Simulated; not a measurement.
# Ag6In2Sr2, a composed functional: a self-consistent calculation at fixed positions

Program: an electronic-structure code (development build), plane waves with its own PAW datasets. The cell is a known structure type with other elements put in, then strained and with its atoms displaced. It was generated, and needn't be a real material.

## Input

Lengths are in Å, energies in eV and positions fractional. Keys for the starting density, mixing and convergence are left out.

```yaml
crystal:
  lattice:
    - [6.545112, 0.007719, 0.020962]
    - [0.007719, 6.581129, 0.001805]
    - [0.018357, 0.001581, 5.752655]
  atoms:
    - { symbol: Ag, position: [0.011766, 0.515079, 0.512886] }
    - { symbol: Ag, position: [0.005512, 0.988321, 0.501596] }
    - { symbol: Ag, position: [0.494037, 0.024518, 0.52666] }
    - { symbol: Ag, position: [0.506471, 0.501957, 0.518706] }
    - { symbol: Ag, position: [0.278295, 0.264721, 0.827278] }
    - { symbol: Ag, position: [0.751202, 0.735339, 0.180773] }
    - { symbol: In, position: [0.296242, 0.225206, 0.290964] }
    - { symbol: In, position: [0.721131, 0.738559, 0.724152] }
    - { symbol: Sr, position: [0.246654, 0.745912, 0.017071] }
    - { symbol: Sr, position: [0.749407, 0.250571, 0.005324] }
kpoints:
  mp_grid: { grid: [2, 2, 2], shift: [0, 0, 0] }
magnetization:
  spin_polarized: false
scf:
  occupations: { method: fermi_dirac, width: 0.0172 }
hamiltonian:
  pseudopotentials: { kind: paw }
  xc: { exchange: pbesol, correlation: pbesol, exx: { coeff: 0.173 } }
basis:
  ecutwfc: 420
```

## Result

The hybrid ran on the mesh above. Its free energy and density were then corrected to a 3×3×3 mesh, by adding the change that a PBEsol run showed between the two meshes.

- Free energy: -63316.5141 eV per cell, -6331.6514 eV per atom (its zero depends on the PAW datasets)
- Valence electrons: 160
- k-points at the start of the run: 8
- Spin: not polarised

Electrons near each atom are the smooth valence density's integral over a sphere (radii in Å: Ag 1.40, In 1.40, Sr 1.40). The spheres may overlap, only waves up to 11 Å⁻¹ are summed, and the values aren't ionic charges.

| Atom | Electrons |
|---|---|
| Ag 1 | 18.03 |
| Ag 2 | 18.03 |
| Ag 3 | 18.29 |
| Ag 4 | 18.22 |
| Ag 5 | 18.11 |
| Ag 6 | 18.07 |
| In 7 | 11.82 |
| In 8 | 11.77 |
| Sr 9 | 7.95 |
| Sr 10 | 7.95 |

Long-wave Fourier components of the smooth valence density, as its integral over the cell times exp(-iG·r), in electrons:

| h k l | d, Å | Re | Im |
|---|---|---|---|
| 0 1 0 | 6.581 | -2.68 | 0.59 |
| 1 0 0 | 6.545 | -8.18 | -1.27 |
| 0 0 1 | 5.753 | -41.4 | 5.10 |
| 1 1 0 | 4.646 | -37.0 | 6.33 |
| 1 -1 0 | 4.635 | 37.4 | -11.7 |
| 1 0 1 | 4.335 | 8.03 | -2.66 |
| 0 1 1 | 4.332 | 7.71 | -2.79 |
| 0 1 -1 | 4.330 | -10.8 | 2.20 |
| 1 0 -1 | 4.307 | -8.83 | 6.47 |
| 1 1 1 | 3.623 | 0.28 | -3.92 |
| 1 -1 1 | 3.617 | -6.46 | 4.29 |
| 1 1 -1 | 3.606 | 3.24 | -0.51 |
| 1 -1 -1 | 3.602 | 2.19 | 4.76 |
| 0 2 0 | 3.291 | 0.47 | -8.90 |

This state isn't known to be the ground state.
